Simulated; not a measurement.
# O6H6Y2, PBE: a self-consistent calculation at fixed positions

Program: an electronic-structure code (development build), plane waves with its own PAW datasets. The cell is disordered. It was generated, and needn't be a real material.

## Input

Lengths are in Å, energies in eV and positions fractional. Keys for the starting density, mixing and convergence are left out.

```yaml
crystal:
  lattice:
    - [4.89449, -0.82192, -0.344445]
    - [-0.034403, 5.252621, 0.829524]
    - [-0.88379, 0.274129, 5.230194]
  atoms:
    - { symbol: O, position: [0.299252, 0.877612, 0.761756] }
    - { symbol: O, position: [0.244746, 0.094069, 0.455623] }
    - { symbol: O, position: [0.946654, 0.796993, 0.117403] }
    - { symbol: O, position: [0.808535, 0.094611, 0.968442] }
    - { symbol: O, position: [0.865184, 0.185085, 0.604245] }
    - { symbol: O, position: [0.938108, 0.761048, 0.662932] }
    - { symbol: H, position: [0.9054, 0.389773, 0.909002] }
    - { symbol: H, position: [0.818583, 0.374576, 0.162059] }
    - { symbol: H, position: [0.758933, 0.437131, 0.376886] }
    - { symbol: H, position: [0.022184, 0.246948, 0.168774] }
    - { symbol: H, position: [0.62225, 0.242106, 0.27912] }
    - { symbol: H, position: [0.282844, 0.339921, 0.257203] }
    - { symbol: "Y", position: [0.487971, 0.791102, 0.277922] }
    - { symbol: "Y", position: [0.379788, 0.368501, 0.833994] }
kpoints:
  mp_grid: { grid: [4, 4, 4], shift: [0.0, 0.5, 0.5] }
magnetization:
  spin_polarized: false
scf:
  occupations: { method: fermi_dirac }
  lower_state_search: "off"
hamiltonian:
  pseudopotentials: { kind: paw }
  xc: pbe
basis:
  ecutwfc: 420
```

## Result

- Free energy: -11178.6541 eV per cell, -798.4753 eV per atom (its zero depends on the PAW datasets)
- Energy extrapolated to zero smearing: -11178.5184 eV per cell
- Valence electrons: 64
- k-points at the start of the run: 32
- Spin: not polarised

Electrons near each atom are the smooth valence density's integral over a sphere (radii in Å: O 0.95, H 0.66, Y 1.40). The spheres may overlap, only waves up to 11 Å⁻¹ are summed, and the values aren't ionic charges.

| Atom | Electrons |
|---|---|
| O 1 | 5.40 |
| O 2 | 5.41 |
| O 3 | 5.38 |
| O 4 | 5.41 |
| O 5 | 5.35 |
| O 6 | 5.32 |
| H 7 | 0.52 |
| H 8 | 0.57 |
| H 9 | 0.52 |
| H 10 | 0.53 |
| H 11 | 0.58 |
| H 12 | 0.61 |
| Y 13 | 8.69 |
| Y 14 | 8.69 |

Long-wave Fourier components of the smooth valence density, as its integral over the cell times exp(-iG·r), in electrons:

| h k l | d, Å | Re | Im |
|---|---|---|---|
| 0 1 0 | 5.154 | 11.3 | 1.45 |
| 0 0 1 | 5.081 | 0.69 | 5.02 |
| 1 0 0 | 4.783 | 1.91 | -1.72 |
| 0 1 1 | 3.972 | 3.18 | -0.25 |
| 1 0 -1 | 3.920 | -3.88 | -0.05 |
| 1 -1 0 | 3.775 | 3.37 | -0.43 |
| 1 -1 -1 | 3.568 | -2.98 | 2.65 |
| 0 1 -1 | 3.345 | -8.22 | 1.42 |
| 1 1 0 | 3.288 | 4.92 | 0.96 |
| 1 0 1 | 3.165 | 2.62 | 7.29 |
| 1 1 -1 | 2.808 | 9.36 | 5.15 |
| 1 1 1 | 2.715 | -3.27 | 14.5 |
| 1 -1 1 | 2.679 | 3.70 | 2.94 |
| 0 2 0 | 2.577 | -11.8 | 4.77 |

This state isn't known to be the ground state.
